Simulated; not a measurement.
# Al4Au4, r2SCAN with spin-orbit coupling: a self-consistent calculation at fixed positions

Program: an electronic-structure code (development build), plane waves with its own PAW datasets. The cell is strained, with displaced atoms. It was generated, and needn't be a real material.

## Input

Lengths are in Å, energies in eV and positions fractional. Keys for the starting density, mixing and convergence are left out.

```yaml
crystal:
  lattice:
    - [6.261643, 0.026099, -0.032211]
    - [0.013575, 3.295905, 0.001265]
    - [-0.370789, 0.000987, 6.310601]
  atoms:
    - { symbol: Al, position: [0.335481, 0.220766, 0.929974] }
    - { symbol: Al, position: [0.690903, 0.789948, 0.091753] }
    - { symbol: Au, position: [0.468246, 0.219983, 0.32068] }
    - { symbol: Au, position: [0.504929, 0.765911, 0.698465] }
    - { symbol: Au, position: [0.011228, 0.261003, 0.205257] }
    - { symbol: Au, position: [0.00037, 0.759779, 0.819208] }
    - { symbol: Al, position: [0.823825, 0.260943, 0.55709] }
    - { symbol: Al, position: [0.16697, 0.71101, 0.477948] }
kpoints:
  mp_grid: { grid: [3, 6, 3], shift: [0.5, 0.0, 0.0] }
magnetization:
  noncollinear: true
  spin_orbit: true
scf:
  occupations: { method: fermi_dirac, width: 0.0129 }
hamiltonian:
  pseudopotentials: { kind: paw_fr }
  xc: r2scan
basis:
  ecutwfc: 500
```

## Result

- Free energy: -54718.0283 eV per cell, -6839.7535 eV per atom (its zero depends on the PAW datasets)
- Energy extrapolated to zero smearing: -54718.0272 eV per cell
- Valence electrons: 88
- k-points at the start of the run: 28
- Spin: spinor wavefunctions, with every site's spin moment under 0.01 μB

Electrons near each atom are the smooth valence density's integral over a sphere (radii in Å: Al 1.40, Au 1.40). The spheres may overlap, only waves up to 11 Å⁻¹ are summed, and the values aren't ionic charges.

| Atom | Electrons |
|---|---|
| Al 1 | 2.38 |
| Al 2 | 2.23 |
| Au 3 | 18.10 |
| Au 4 | 18.16 |
| Au 5 | 18.13 |
| Au 6 | 18.13 |
| Al 7 | 2.34 |
| Al 8 | 2.53 |

Long-wave Fourier components of the smooth valence density, as its integral over the cell times exp(-iG·r), in electrons:

| h k l | d, Å | Re | Im |
|---|---|---|---|
| 0 0 1 | 6.309 | -1.20 | 0.03 |
| 1 0 0 | 6.249 | 0.43 | -3.85 |
| 1 0 -1 | 4.588 | 22.9 | 2.51 |
| 1 0 1 | 4.304 | 15.5 | -0.73 |
| 0 1 0 | 3.296 | 3.65 | 0.15 |
| 0 0 2 | 3.154 | -34.2 | 4.64 |
| 2 0 0 | 3.124 | 46.1 | 2.33 |
| 1 1 0 | 2.925 | -6.79 | -0.47 |
| 0 1 1 | 2.922 | -42.5 | 3.32 |
| 0 1 -1 | 2.920 | 40.8 | 2.26 |
| 1 -1 0 | 2.905 | -0.27 | 0.00 |
| 1 0 -2 | 2.891 | -3.12 | 0.96 |
| 2 0 -1 | 2.874 | -2.90 | -2.76 |
| 1 0 2 | 2.746 | 1.39 | 2.36 |

This state isn't known to be the ground state.
